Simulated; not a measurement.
# Be, r2SCAN: a self-consistent calculation at fixed positions

Program: an electronic-structure code (development build), plane waves with its own PAW datasets. The cell is a known structure type with other elements put in, then strained and with its atoms displaced. It was generated, and needn't be a real material.

## Input

Lengths are in Å, energies in eV and positions fractional. Keys for the starting density, mixing and convergence are left out.

```yaml
crystal:
  lattice:
    - [-1.32087, 1.380265, 1.084731]
    - [1.308313, -1.389808, 1.081069]
    - [1.337044, 1.405982, -1.096321]
  atoms:
    - { symbol: Be, position: [0.019474, 0.065066, 0.043573] }
kpoints:
  mp_grid: { grid: [10, 10, 9], shift: [0.5, 0.0, 0.0] }
magnetization:
  spin_polarized: false
scf:
  occupations: { method: fermi_dirac }
  lower_state_search: "off"
hamiltonian:
  pseudopotentials: { kind: paw }
  xc: r2scan
basis:
  ecutwfc: 500
```

## Result

- Free energy: -93.1575 eV per cell, -93.1575 eV per atom (its zero depends on the PAW datasets)
- Energy extrapolated to zero smearing: -93.1548 eV per cell
- Valence electrons: 2
- k-points at the start of the run: 450
- Spin: not polarised

Electrons near each atom are the smooth valence density's integral over a sphere (radii in Å: Be 1.31). The spheres may overlap, only waves up to 11 Å⁻¹ are summed, and the values aren't ionic charges.

| Atom | Electrons |
|---|---|
| Be 1 | 2.39 |

Long-wave Fourier components of the smooth valence density, as its integral over the cell times exp(-iG·r), in electrons:

| h k l | d, Å | Re | Im |
|---|---|---|---|
| 0 0 1 | 1.930 | 0.03 | -0.01 |
| 0 1 -1 | 1.717 | -0.07 | 0.01 |
| 1 0 0 | 1.703 | -0.07 | 0.01 |
| 1 0 -1 | 1.685 | -0.07 | -0.01 |
| 0 1 0 | 1.666 | -0.07 | 0.03 |
| 1 -1 1 | 1.393 | -0.04 | 0.00 |
| 1 -1 -1 | 1.323 | -0.03 | -0.02 |
| 1 1 -1 | 1.083 | -0.03 | 0.01 |
| 0 1 -2 | 1.081 | -0.02 | 0.00 |
| 1 0 1 | 1.069 | -0.02 | 0.01 |
| 1 -2 1 | 1.068 | -0.02 | -0.01 |
| 2 -1 0 | 1.066 | -0.02 | 0.00 |
| 1 0 -2 | 1.056 | -0.02 | -0.01 |
| 2 -1 -1 | 1.045 | -0.02 | -0.01 |

This state isn't known to be the ground state.
